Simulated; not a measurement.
# Bi2O4Cl, PBE: a self-consistent calculation at fixed positions

Program: an electronic-structure code (development build), plane waves with its own PAW datasets. The cell is a crystal's, with a point defect. It was generated, and needn't be a real material.

## Input

Lengths are in Å, energies in eV and positions fractional. Keys for the starting density, mixing and convergence are left out.

```yaml
crystal:
  lattice:
    - [3.777967, -0.141265, 0.060186]
    - [-0.141265, 4.106168, -0.019684]
    - [0.138539, -0.045309, 9.371843]
  atoms:
    - { symbol: Bi, position: [0.47292, 0.519005, 0.719277] }
    - { symbol: Bi, position: [0.520706, 0.476383, 0.290392] }
    - { symbol: O, position: [0.496864, 0.980952, 0.82794] }
    - { symbol: O, position: [0.026071, 0.476796, 0.80149] }
    - { symbol: O, position: [0.47101, 0.936849, 0.143051] }
    - { symbol: O, position: [0.985941, 0.516312, 0.161241] }
    - { symbol: Cl, position: [0.023062, 0.015934, 0.497171] }
kpoints:
  mp_grid: { grid: [5, 5, 2], shift: [0.5, 0.0, 0.0] }
magnetization:
  spin_polarized: false
scf:
  occupations: { method: fermi_dirac }
  lower_state_search: "off"
hamiltonian:
  pseudopotentials: { kind: paw }
  xc: pbe
basis:
  ecutwfc: 420
```

## Result

- Free energy: -28132.9274 eV per cell, -4018.9896 eV per atom (its zero depends on the PAW datasets)
- Energy extrapolated to zero smearing: -28132.7966 eV per cell
- Valence electrons: 61
- k-points at the start of the run: 26
- Spin: not polarised

Electrons near each atom are the smooth valence density's integral over a sphere (radii in Å: Bi 1.40, O 0.95, Cl 1.28). The spheres may overlap, only waves up to 11 Å⁻¹ are summed, and the values aren't ionic charges.

| Atom | Electrons |
|---|---|
| Bi 1 | 13.07 |
| Bi 2 | 12.61 |
| O 3 | 5.39 |
| O 4 | 5.68 |
| O 5 | 5.27 |
| O 6 | 5.42 |
| Cl 7 | 6.16 |

Long-wave Fourier components of the smooth valence density, as its integral over the cell times exp(-iG·r), in electrons:

| h k l | d, Å | Re | Im |
|---|---|---|---|
| 0 0 1 | 9.368 | -1.15 | 1.26 |
| 0 0 2 | 4.684 | -25.0 | -0.92 |
| 0 1 0 | 4.098 | -15.4 | 1.56 |
| 1 0 0 | 3.770 | -14.1 | -2.39 |
| 0 1 -1 | 3.765 | 1.11 | 2.03 |
| 0 1 1 | 3.744 | 0.34 | 2.21 |
| 1 0 1 | 3.534 | 1.84 | -0.18 |
| 1 0 -1 | 3.461 | -4.22 | 0.18 |
| 0 0 3 | 3.123 | -10.1 | -6.55 |
| 0 1 -2 | 3.096 | 17.2 | -0.92 |
| 0 1 2 | 3.072 | 23.0 | -0.25 |
| 1 0 2 | 2.981 | 14.4 | -0.97 |
| 1 0 -2 | 2.894 | 15.4 | 1.85 |
| 1 -1 0 | 2.879 | 0.99 | 1.75 |

This state isn't known to be the ground state.
